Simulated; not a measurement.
# Cu2Br8Al2, r2SCAN: a self-consistent calculation at fixed positions

Program: an electronic-structure code (development build), plane waves with its own PAW datasets. The cell is a crystal's, with a point defect. It was generated, and needn't be a real material. It carries a charge of +1 e.

## Input

Lengths are in Å, energies in eV and positions fractional. Keys for the starting density, mixing and convergence are left out.

```yaml
crystal:
  lattice:
    - [5.638842, 0.139445, 0.045798]
    - [0.139445, 5.636558, -0.018099]
    - [0.084728, -0.033484, 10.562287]
  atoms:
    - { symbol: Cu, position: [0.509828, 0.510575, 0.481135] }
    - { symbol: Cu, position: [0.496272, 0.530022, 0.000506] }
    - { symbol: Br, position: [0.537724, 0.985146, 0.258972] }
    - { symbol: Al, position: [0.971316, 0.494797, 0.740716] }
    - { symbol: Br, position: [0.791286, 0.236657, 0.35423] }
    - { symbol: Br, position: [0.199201, 0.277689, 0.619414] }
    - { symbol: Al, position: [0.269797, 0.767295, 0.380283] }
    - { symbol: Br, position: [0.78717, 0.719691, 0.628595] }
    - { symbol: Br, position: [0.730425, 0.805741, 0.116552] }
    - { symbol: Br, position: [0.228489, 0.736166, 0.901229] }
    - { symbol: Br, position: [0.237545, 0.24594, 0.112256] }
    - { symbol: Br, position: [0.792476, 0.239891, 0.85789] }
kpoints:
  mp_grid: { grid: [3, 3, 2], shift: [0.5, 0.0, 0.5] }
magnetization:
  spin_polarized: false
scf:
  occupations: { method: fermi_dirac, width: 0.1359 }
  lower_state_search: "off"
hamiltonian:
  pseudopotentials: { kind: paw }
  xc: r2scan
total_charge: 1
basis:
  ecutwfc: 500
```

## Result

- Free energy: -36688.8303 eV per cell, -3057.4025 eV per atom (its zero depends on the PAW datasets)
- Energy extrapolated to zero smearing: -36688.6910 eV per cell
- Valence electrons: 99
- k-points at the start of the run: 9
- Spin: not polarised

Electrons near each atom are the smooth valence density's integral over a sphere (radii in Å: Cu 1.40, Br 1.40, Al 1.40). The spheres may overlap, only waves up to 11 Å⁻¹ are summed, and the values aren't ionic charges.

| Atom | Electrons |
|---|---|
| Cu 1 | 18.34 |
| Cu 2 | 18.54 |
| Br 3 | 6.60 |
| Al 4 | 3.02 |
| Br 5 | 6.16 |
| Br 6 | 6.24 |
| Al 7 | 1.89 |
| Br 8 | 6.31 |
| Br 9 | 6.31 |
| Br 10 | 6.21 |
| Br 11 | 6.06 |
| Br 12 | 6.18 |

Long-wave Fourier components of the smooth valence density, as the integral over the cell of the density times exp(-iG·r), in electrons:

| h k l | d, Å | Re | Im |
|---|---|---|---|
| 0 0 1 | 10.561 | 3.77 | -3.48 |
| 1 0 0 | 5.633 | -32.0 | 5.41 |
| 0 1 0 | 5.631 | -30.5 | 0.50 |
| 0 0 2 | 5.280 | 28.1 | 0.23 |
| 1 0 1 | 5.004 | 1.37 | 6.22 |
| 0 1 -1 | 4.984 | 3.93 | 11.7 |
| 0 1 1 | 4.955 | 0.50 | -2.42 |
| 1 0 -1 | 4.937 | -4.02 | -15.4 |
| 1 1 0 | 4.085 | 23.6 | -5.41 |
| 1 -1 0 | 3.888 | 29.1 | 9.74 |
| 1 0 2 | 3.884 | -32.0 | -8.56 |
| 0 1 -2 | 3.865 | -36.6 | 9.16 |
| 0 1 2 | 3.839 | -31.7 | 3.58 |
| 1 0 -2 | 3.821 | -25.3 | -0.54 |

This state isn't known to be the ground state.
